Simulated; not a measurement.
# AuCl6Sn, PBE: a self-consistent calculation at fixed positions

Program: an electronic-structure code (development build), plane waves with its own PAW datasets. The cell is a known structure type with other elements put in, at an estimated volume. It was generated, and needn't be a real material.

## Input

Lengths are in Å, energies in eV and positions fractional. Keys for the starting density, mixing and convergence are left out.

```yaml
crystal:
  lattice:
    - [6.505056, 0.0, 0.0]
    - [-3.252528, 5.633545, 0.0]
    - [-3.252528, 1.877848, 5.737232]
  atoms:
    - { symbol: Au, position: [0.5, 0.5, 0.5] }
    - { symbol: Cl, position: [0.421, 0.981, 0.249] }
    - { symbol: Cl, position: [0.019, 0.191, 0.249] }
    - { symbol: Cl, position: [0.809, 0.579, 0.249] }
    - { symbol: Cl, position: [0.579, 0.019, 0.751] }
    - { symbol: Cl, position: [0.981, 0.809, 0.751] }
    - { symbol: Cl, position: [0.191, 0.421, 0.751] }
    - { symbol: Sn, position: [0.0, 0.0, 0.0] }
kpoints:
  mp_grid: { grid: [4, 4, 3], shift: [0.0, 0.0, 0.0] }
magnetization:
  spin_polarized: false
scf:
  occupations: { method: fermi_dirac }
  lower_state_search: "off"
hamiltonian:
  pseudopotentials: { kind: paw }
  xc: pbe
basis:
  ecutwfc: 420
```

## Result

- Free energy: -25653.8265 eV per cell, -3206.7283 eV per atom (its zero depends on the PAW datasets)
- Energy extrapolated to zero smearing: -25653.7111 eV per cell
- Valence electrons: 75
- k-points at the start of the run: 26
- Spin: not polarised

Electrons near each atom are the smooth valence density's integral over a sphere (radii in Å: Au 1.40, Cl 1.28, Sn 1.40). The spheres may overlap, only waves up to 11 Å⁻¹ are summed, and the values aren't ionic charges.

| Atom | Electrons |
|---|---|
| Au 1 | 17.37 |
| Cl 2 | 6.13 |
| Cl 3 | 6.13 |
| Cl 4 | 6.13 |
| Cl 5 | 6.13 |
| Cl 6 | 6.13 |
| Cl 7 | 6.13 |
| Sn 8 | 12.20 |

Long-wave Fourier components of the smooth valence density, as its integral over the cell times exp(-iG·r), in electrons:

| h k l | d, Å | Re | Im |
|---|---|---|---|
| 0 0 1 | 5.737 | -4.54 | 0.00 |
| 0 1 0 | 5.354 | 0.56 | 0.00 |
| 1 0 0 | 5.354 | 0.56 | 0.00 |
| 1 -1 -1 | 5.354 | 0.56 | 0.00 |
| 0 1 1 | 4.713 | 22.3 | 0.00 |
| 1 0 -1 | 4.713 | 22.3 | 0.00 |
| 1 -1 0 | 4.713 | 22.3 | 0.00 |
| 0 1 -1 | 3.420 | 24.4 | 0.00 |
| 1 0 1 | 3.420 | 24.4 | 0.00 |
| 1 -1 -2 | 3.420 | 24.4 | 0.00 |
| 1 -2 -1 | 3.252 | 10.7 | 0.00 |
| 1 1 0 | 3.252 | 10.7 | 0.00 |
| 2 -1 -1 | 3.252 | 10.7 | 0.00 |
| 0 1 2 | 2.937 | -6.97 | 0.00 |

This state isn't known to be the ground state.
